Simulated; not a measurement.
# Sr2Fe4S6, PBE: a self-consistent calculation at fixed positions

Program: an electronic-structure code (development build), plane waves with its own PAW datasets. The cell is a known structure type with other elements put in, at an estimated volume. It was generated, and needn't be a real material.

## Input

Lengths are in Å, energies in eV and positions fractional. Keys for the starting density, mixing and convergence are left out.

```yaml
crystal:
  lattice:
    - [4.346869, 5.552174, 0.0]
    - [4.346869, -5.552174, 0.0]
    - [0.0, 0.0, -5.23198]
  atoms:
    - { symbol: Sr, position: [0.6859, 0.3141, 0.75] }
    - { symbol: Sr, position: [0.3141, 0.6859, 0.25] }
    - { symbol: Fe, position: [0.8464, 0.8464, 0.0] }
    - { symbol: Fe, position: [0.1536, 0.1536, 0.5] }
    - { symbol: Fe, position: [0.1536, 0.1536, 0.0] }
    - { symbol: Fe, position: [0.8464, 0.8464, 0.5] }
    - { symbol: S, position: [0.5842, 0.8306, 0.75] }
    - { symbol: S, position: [0.4158, 0.1694, 0.25] }
    - { symbol: S, position: [0.8306, 0.5842, 0.25] }
    - { symbol: S, position: [0.1694, 0.4158, 0.75] }
    - { symbol: S, position: [0.1147, 0.8853, 0.75] }
    - { symbol: S, position: [0.8853, 0.1147, 0.25] }
kpoints:
  mp_grid: { grid: [3, 3, 4], shift: [0.5, 0.5, 0.5] }
magnetization:
  spin_polarized: false
scf:
  occupations: { method: fermi_dirac }
  lower_state_search: "off"
hamiltonian:
  pseudopotentials: { kind: paw }
  xc: pbe
basis:
  ecutwfc: 420
```

## Result

- Free energy: -30432.9879 eV per cell, -2536.0823 eV per atom (its zero depends on the PAW datasets)
- Energy extrapolated to zero smearing: -30432.8197 eV per cell
- Valence electrons: 120
- k-points at the start of the run: 8
- Spin: not polarised

Electrons near each atom are the smooth valence density's integral over a sphere (radii in Å: Sr 1.40, Fe 1.40, S 1.32). The spheres may overlap, only waves up to 11 Å⁻¹ are summed, and the values aren't ionic charges.

| Atom | Electrons |
|---|---|
| Sr 1 | 7.91 |
| Sr 2 | 7.91 |
| Fe 3 | 16.11 |
| Fe 4 | 16.11 |
| Fe 5 | 16.11 |
| Fe 6 | 16.11 |
| S 7 | 5.38 |
| S 8 | 5.38 |
| S 9 | 5.38 |
| S 10 | 5.38 |
| S 11 | 5.56 |
| S 12 | 5.56 |

Long-wave Fourier components of the smooth valence density, as the integral over the cell of the density times exp(-iG·r), in electrons:

| h k l | d, Å | Re | Im |
|---|---|---|---|
| 0 1 0 | 6.845 | 31.2 | 0.00 |
| 1 0 0 | 6.845 | 31.2 | 0.00 |
| 1 -1 0 | 5.552 | 48.6 | 0.00 |
| 1 1 0 | 4.347 | -12.2 | 0.00 |
| 0 1 1 | 4.157 | 3.34 | 0.00 |
| 0 1 -1 | 4.157 | -3.34 | 0.00 |
| 1 0 1 | 4.157 | -3.34 | 0.00 |
| 1 0 -1 | 4.157 | 3.34 | 0.00 |
| 1 -1 1 | 3.808 | 0.86 | 0.00 |
| 1 -1 -1 | 3.808 | -0.86 | 0.00 |
| 0 2 0 | 3.423 | -23.9 | 0.00 |
| 2 0 0 | 3.423 | -23.9 | 0.00 |
| 1 -2 0 | 3.406 | 36.4 | 0.00 |
| 2 -1 0 | 3.406 | 36.4 | 0.00 |

This state isn't known to be the ground state. Spin polarisation was switched off, and a magnetic state may lie much lower.
